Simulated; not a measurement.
# Ca2Sn2Si2O10, PBE: a self-consistent calculation at fixed positions

Program: an electronic-structure code (development build), plane waves with its own PAW datasets. The cell is strained, with displaced atoms. It was generated, and needn't be a real material.

## Input

Lengths are in Å, energies in eV and positions fractional. Keys for the starting density, mixing and convergence are left out.

```yaml
crystal:
  lattice:
    - [-6.890608, 0.072819, -0.07953]
    - [-1.195446, -4.352178, 3.052044]
    - [-1.285996, 4.360674, 3.025268]
  atoms:
    - { symbol: Ca, position: [0.755943, 0.844305, 0.161889] }
    - { symbol: Ca, position: [0.252696, 0.19228, 0.845967] }
    - { symbol: Sn, position: [0.503216, 0.489967, 0.49375] }
    - { symbol: Sn, position: [0.000419, 0.489703, 0.486585] }
    - { symbol: Si, position: [0.245985, 0.809089, 0.179988] }
    - { symbol: Si, position: [0.751057, 0.198876, 0.832738] }
    - { symbol: O, position: [0.261765, 0.412729, 0.58846] }
    - { symbol: O, position: [0.738396, 0.596063, 0.388616] }
    - { symbol: O, position: [0.084067, 0.101093, 0.254273] }
    - { symbol: O, position: [0.422912, 0.722642, 0.886903] }
    - { symbol: O, position: [0.917616, 0.891906, 0.75788] }
    - { symbol: O, position: [0.581505, 0.251267, 0.107168] }
    - { symbol: O, position: [0.625085, 0.158726, 0.600315] }
    - { symbol: O, position: [0.884993, 0.418499, 0.826837] }
    - { symbol: O, position: [0.368441, 0.809349, 0.379411] }
    - { symbol: O, position: [0.129235, 0.62414, 0.17302] }
kpoints:
  mp_grid: { grid: [3, 4, 4], shift: [0.0, 0.5, 0.5] }
magnetization:
  spin_polarized: false
scf:
  occupations: { method: fermi_dirac }
  lower_state_search: "off"
hamiltonian:
  pseudopotentials: { kind: paw }
  xc: pbe
basis:
  ecutwfc: 420
```

## Result

- Free energy: -22639.3219 eV per cell, -1414.9576 eV per atom (its zero depends on the PAW datasets)
- Energy extrapolated to zero smearing: -22639.3219 eV per cell
- Valence electrons: 116
- k-points at the start of the run: 24
- Spin: not polarised

Electrons near each atom are the smooth valence density's integral over a sphere (radii in Å: Ca 1.40, Sn 1.40, Si 1.40, O 0.95). The spheres may overlap, only waves up to 11 Å⁻¹ are summed, and the values aren't ionic charges.

| Atom | Electrons |
|---|---|
| Ca 1 | 8.71 |
| Ca 2 | 8.60 |
| Sn 3 | 13.46 |
| Sn 4 | 12.78 |
| Si 5 | 8.99 |
| Si 6 | 6.87 |
| O 7 | 5.95 |
| O 8 | 5.89 |
| O 9 | 5.88 |
| O 10 | 5.87 |
| O 11 | 5.80 |
| O 12 | 5.93 |
| O 13 | 5.83 |
| O 14 | 5.88 |
| O 15 | 5.95 |
| O 16 | 6.07 |

Long-wave Fourier components of the smooth valence density, as its integral over the cell times exp(-iG·r), in electrons:

| h k l | d, Å | Re | Im |
|---|---|---|---|
| 1 0 0 | 6.408 | -0.49 | -0.28 |
| 0 1 0 | 5.013 | -18.4 | -0.02 |
| 0 0 1 | 4.986 | -14.9 | -2.67 |
| 1 0 1 | 4.713 | 4.29 | -0.27 |
| 1 1 0 | 4.656 | -2.24 | 2.98 |
| 0 1 -1 | 4.356 | 7.82 | 2.03 |
| 1 -1 1 | 3.639 | -2.40 | 0.56 |
| 1 1 -1 | 3.567 | 2.41 | 2.63 |
| 1 -1 0 | 3.489 | 1.40 | 0.98 |
| 1 0 -1 | 3.448 | 1.19 | 0.44 |
| 1 1 1 | 3.260 | -2.21 | -1.21 |
| 2 0 0 | 3.204 | 3.12 | -0.03 |
| 2 0 1 | 3.186 | -28.4 | 2.15 |
| 2 1 0 | 3.144 | -27.0 | -2.86 |

This state isn't known to be the ground state.
